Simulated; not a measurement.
# Tm2As2Se4, r2SCAN +U: a self-consistent calculation at fixed positions

Program: an electronic-structure code (development build), plane waves with its own PAW datasets. The cell is a known structure type with other elements put in, then strained and with its atoms displaced. It was generated, and needn't be a real material.

## Input

Lengths are in Å, energies in eV and positions fractional. Keys for the starting density, mixing and convergence are left out.

```yaml
crystal:
  lattice:
    - [5.768238, 0.00895, -0.000329]
    - [-0.144421, 5.815488, -0.059298]
    - [-0.084935, -0.337608, 5.936422]
  atoms:
    - { symbol: Tm, position: [0.295582, 0.730457, 0.034709], spin: 2.0 }
    - { symbol: Tm, position: [0.741979, 0.251831, 0.97864], spin: -2.0 }
    - { symbol: As, position: [0.218849, 0.266694, 0.443927] }
    - { symbol: As, position: [0.808047, 0.718458, 0.563656] }
    - { symbol: Se, position: [0.23841, 0.75136, 0.514684] }
    - { symbol: Se, position: [0.812251, 0.25951, 0.510498] }
    - { symbol: Se, position: [0.287644, 0.266818, 0.05574] }
    - { symbol: Se, position: [0.733585, 0.719481, 0.93255] }
kpoints:
  mp_grid: { grid: [3, 3, 3], shift: [0.0, 0.0, 0.5] }
magnetization:
  spin_polarized: true
scf:
  occupations: { method: fermi_dirac, width: 0.0495 }
hamiltonian:
  pseudopotentials: { kind: paw }
  xc: r2scan
  hubbard: { sites: [{ species: Tm, l: f, u_eff: 4.04 }], projectors: atomic }
basis:
  ecutwfc: 500
```

## Result

- Free energy: -57492.7047 eV per cell, -7186.5881 eV per atom (its zero depends on the PAW datasets)
- Energy extrapolated to zero smearing: -57492.6959 eV per cell
- Valence electrons: 140
- k-points at the start of the run: 14
- Spin: collinear
- Total spin moment of the cell: about 0.0 μB

Electrons near each atom are the smooth valence density's integral over a sphere (radii in Å: Tm 1.40, As 1.40, Se 1.40). The spheres may overlap, only waves up to 11 Å⁻¹ are summed, and the values aren't ionic charges. The spin moments are the program's own, from other spheres that don't overlap.

| Atom | Electrons | Spin moment, μB |
|---|---|---|
| Tm 1 | 21.00 | 1.05 |
| Tm 2 | 20.98 | -1.04 |
| As 3 | 14.01 | 0.01 |
| As 4 | 14.08 | -0.01 |
| Se 5 | 15.02 | 0.00 |
| Se 6 | 15.09 | 0.00 |
| Se 7 | 15.32 | 0.00 |
| Se 8 | 15.40 | 0.00 |

Long-wave Fourier components of the smooth valence density, as its integral over the cell times exp(-iG·r), in electrons:

| h k l | d, Å | Re | Im |
|---|---|---|---|
| 0 0 1 | 5.933 | 13.2 | 2.16 |
| 0 1 0 | 5.803 | -11.6 | -0.49 |
| 1 0 0 | 5.766 | 2.12 | -0.58 |
| 0 1 -1 | 4.295 | 10.2 | 0.04 |
| 1 0 -1 | 4.168 | 1.75 | -0.22 |
| 1 -1 0 | 4.141 | -13.2 | 3.69 |
| 1 0 1 | 4.102 | -45.5 | 5.26 |
| 1 1 0 | 4.041 | 12.9 | -5.52 |
| 0 1 1 | 4.016 | -13.9 | -1.15 |
| 1 -1 1 | 3.455 | -0.93 | 2.71 |
| 1 1 -1 | 3.434 | 8.71 | 3.00 |
| 1 -1 -1 | 3.339 | -10.2 | 2.48 |
| 1 1 1 | 3.254 | 11.3 | 1.25 |
| 0 0 2 | 2.966 | 81.1 | -5.39 |

This state isn't known to be the ground state. An open f shell has many self-consistent states, and a run often ends in a higher one.
